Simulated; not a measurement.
# Sn2P2O6H2, PBE: a self-consistent calculation at fixed positions

Program: an electronic-structure code (development build), plane waves with its own PAW datasets. The cell is strained, with displaced atoms. It was generated, and needn't be a real material.

## Input

Lengths are in Å, energies in eV and positions fractional. Keys for the starting density, mixing and convergence are left out.

```yaml
crystal:
  lattice:
    - [4.618674, -0.01692, 3.793267]
    - [3.496931, -5.938094, 0.029028]
    - [2.456306, 0.063406, -3.881537]
  atoms:
    - { symbol: Sn, position: [0.76591, 0.264419, 0.842099] }
    - { symbol: Sn, position: [0.030273, 0.745755, 0.599637] }
    - { symbol: P, position: [0.337324, 0.291495, 0.240347] }
    - { symbol: P, position: [0.63883, 0.716464, 0.026452] }
    - { symbol: O, position: [0.603323, 0.153997, 0.178807] }
    - { symbol: O, position: [0.745307, 0.855346, 0.84048] }
    - { symbol: O, position: [0.160567, 0.427933, 0.001307] }
    - { symbol: O, position: [0.565097, 0.577984, 0.918433] }
    - { symbol: O, position: [0.42105, 0.385287, 0.488787] }
    - { symbol: O, position: [0.789867, 0.615106, 0.375537] }
    - { symbol: H, position: [0.242168, 0.159719, 0.379793] }
    - { symbol: H, position: [0.422881, 0.874793, 0.03782] }
kpoints:
  mp_grid: { grid: [4, 3, 4], shift: [0.5, 0.0, 0.5] }
magnetization:
  spin_polarized: false
scf:
  occupations: { method: fermi_dirac }
  lower_state_search: "off"
hamiltonian:
  pseudopotentials: { kind: paw }
  xc: pbe
basis:
  ecutwfc: 420
```

## Result

- Free energy: -16994.8795 eV per cell, -1416.2400 eV per atom (its zero depends on the PAW datasets)
- Energy extrapolated to zero smearing: -16994.8795 eV per cell
- Valence electrons: 76
- k-points at the start of the run: 24
- Spin: not polarised

Electrons near each atom are the smooth valence density's integral over a sphere (radii in Å: Sn 1.40, P 1.39, O 0.95, H 0.66). The spheres may overlap, only waves up to 11 Å⁻¹ are summed, and the values aren't ionic charges.

| Atom | Electrons |
|---|---|
| Sn 1 | 12.23 |
| Sn 2 | 12.09 |
| P 3 | 10.01 |
| P 4 | 9.88 |
| O 5 | 5.88 |
| O 6 | 5.95 |
| O 7 | 6.25 |
| O 8 | 6.11 |
| O 9 | 5.87 |
| O 10 | 5.85 |
| H 11 | 0.85 |
| H 12 | 0.86 |

Long-wave Fourier components of the smooth valence density, as its integral over the cell times exp(-iG·r), in electrons:

| h k l | d, Å | Re | Im |
|---|---|---|---|
| 0 1 0 | 5.960 | -13.7 | -0.07 |
| 1 1 0 | 5.314 | -0.59 | 16.8 |
| 1 0 0 | 5.306 | -2.71 | 16.6 |
| 0 0 1 | 4.296 | 6.28 | 8.68 |
| 0 1 1 | 4.218 | -5.86 | -8.70 |
| 1 0 -1 | 3.850 | -0.53 | 0.39 |
| 1 1 1 | 3.416 | -0.57 | 1.34 |
| 1 2 0 | 3.304 | 1.83 | -6.97 |
| 1 -1 0 | 3.298 | 3.05 | -6.57 |
| 1 1 -1 | 3.270 | 0.83 | -20.1 |
| 1 -1 -1 | 3.198 | -2.23 | 21.2 |
| 0 1 -1 | 3.036 | 5.59 | -7.87 |
| 1 0 1 | 2.989 | -14.2 | 14.4 |
| 0 2 0 | 2.980 | -15.5 | 1.26 |

This state isn't known to be the ground state.
